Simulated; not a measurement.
# B4Nb4Ni4, r2SCAN +U: a self-consistent calculation at fixed positions

Program: an electronic-structure code (development build), plane waves with its own PAW datasets. The cell is a slab in vacuum. It was generated, and needn't be a real material.

## Input

Lengths are in Å, energies in eV and positions fractional. Keys for the starting density, mixing and convergence are left out.

```yaml
crystal:
  lattice:
    - [6.436249, 0.0, 0.0]
    - [-0.078717, -3.368657, 0.0]
    - [0.0, 0.0, 22.05437326]
  atoms:
    - { symbol: B, position: [0.409274, 0.290116, 0.58017853] }
    - { symbol: B, position: [0.902567, 0.814028, 0.59396394] }
    - { symbol: B, position: [0.109807, 0.332497, 0.4612227] }
    - { symbol: B, position: [0.607782, 0.729656, 0.47431562] }
    - { symbol: Nb, position: [0.698287, 0.215874, 0.38541109] }
    - { symbol: Nb, position: [0.178595, 0.777616, 0.53003043] }
    - { symbol: Nb, position: [0.849336, 0.313095, 0.52576394] }
    - { symbol: Nb, position: [0.373285, 0.782384, 0.40580653] }
    - { symbol: Ni, position: [0.434117, 0.248079, 0.49904602] }
    - { symbol: Ni, position: [0.902677, 0.840468, 0.44827259] }
    - { symbol: Ni, position: [0.08763, 0.375304, 0.61458891] }
    - { symbol: Ni, position: [0.596396, 0.706198, 0.5655363] }
kpoints:
  mp_grid: { grid: [3, 5, 1], shift: [0.5, 0.0, 0.0] }
magnetization:
  spin_polarized: false
scf:
  occupations: { method: fermi_dirac }
  lower_state_search: "off"
hamiltonian:
  pseudopotentials: { kind: paw }
  xc: r2scan
  hubbard:
    projectors: atomic
    sites:
      - { species: Nb, l: d, u_eff: 2.22 }
      - { species: Ni, l: d, u_eff: 2.56 }
efield:
  axis: 3
  dipole_correction: true
  amplitude: 0.245
basis:
  ecutwfc: 500
```

## Result

- Free energy: -42240.9979 eV per cell, -3520.0832 eV per atom (its zero depends on the PAW datasets)
- Energy extrapolated to zero smearing: -42240.8568 eV per cell
- Valence electrons: 136
- k-points at the start of the run: 8
- Spin: not polarised

Electrons near each atom are the smooth valence density's integral over a sphere (radii in Å: B 1.15, Nb 1.40, Ni 1.38). The spheres may overlap, only waves up to 11 Å⁻¹ are summed, and the values aren't ionic charges.

| Atom | Electrons |
|---|---|
| B 1 | 3.08 |
| B 2 | 2.97 |
| B 3 | 3.02 |
| B 4 | 3.22 |
| Nb 5 | 11.36 |
| Nb 6 | 11.99 |
| Nb 7 | 12.07 |
| Nb 8 | 11.51 |
| Ni 9 | 18.86 |
| Ni 10 | 18.60 |
| Ni 11 | 17.95 |
| Ni 12 | 18.54 |

Eigenvalues of the Hubbard occupation matrices (for one spin):

- Nb 5 4d: 0.37 0.46 0.53 0.62 0.76
- Nb 6 4d: 0.58 0.62 0.65 0.68 0.72
- Nb 7 4d: 0.58 0.60 0.65 0.70 0.72
- Nb 8 4d: 0.45 0.52 0.62 0.62 0.71
- Ni 9 3d: 0.88 0.91 0.92 0.92 0.94
- Ni 10 3d: 0.88 0.91 0.92 0.93 0.93
- Ni 11 3d: 0.89 0.90 0.92 0.92 0.94
- Ni 12 3d: 0.89 0.91 0.92 0.93 0.93

Long-wave Fourier components of the smooth valence density, as the integral over the cell of the density times exp(-iG·r), in electrons:

| h k l | d, Å | Re | Im |
|---|---|---|---|
| 0 0 1 | 22.054 | -121 | 3.87 |
| 0 0 2 | 11.027 | 83.0 | -7.12 |
| 0 0 3 | 7.351 | -38.0 | 8.76 |
| 1 0 0 | 6.434 | -1.31 | 5.33 |
| 1 0 1 | 6.177 | 9.90 | 3.16 |
| 1 0 -1 | 6.177 | -5.05 | -13.0 |
| 1 0 2 | 5.558 | -15.7 | -5.86 |
| 1 0 -2 | 5.558 | 5.37 | 13.5 |
| 0 0 4 | 5.514 | 2.75 | -8.11 |
| 1 0 3 | 4.842 | 15.4 | 0.38 |
| 1 0 -3 | 4.842 | 0.34 | -4.42 |
| 0 0 5 | 4.411 | 13.9 | 5.59 |
| 1 0 4 | 4.187 | -9.40 | 9.89 |
| 1 0 -4 | 4.187 | -8.14 | -11.2 |

This state isn't known to be the ground state. Spin polarisation was switched off, and a magnetic state may lie much lower.
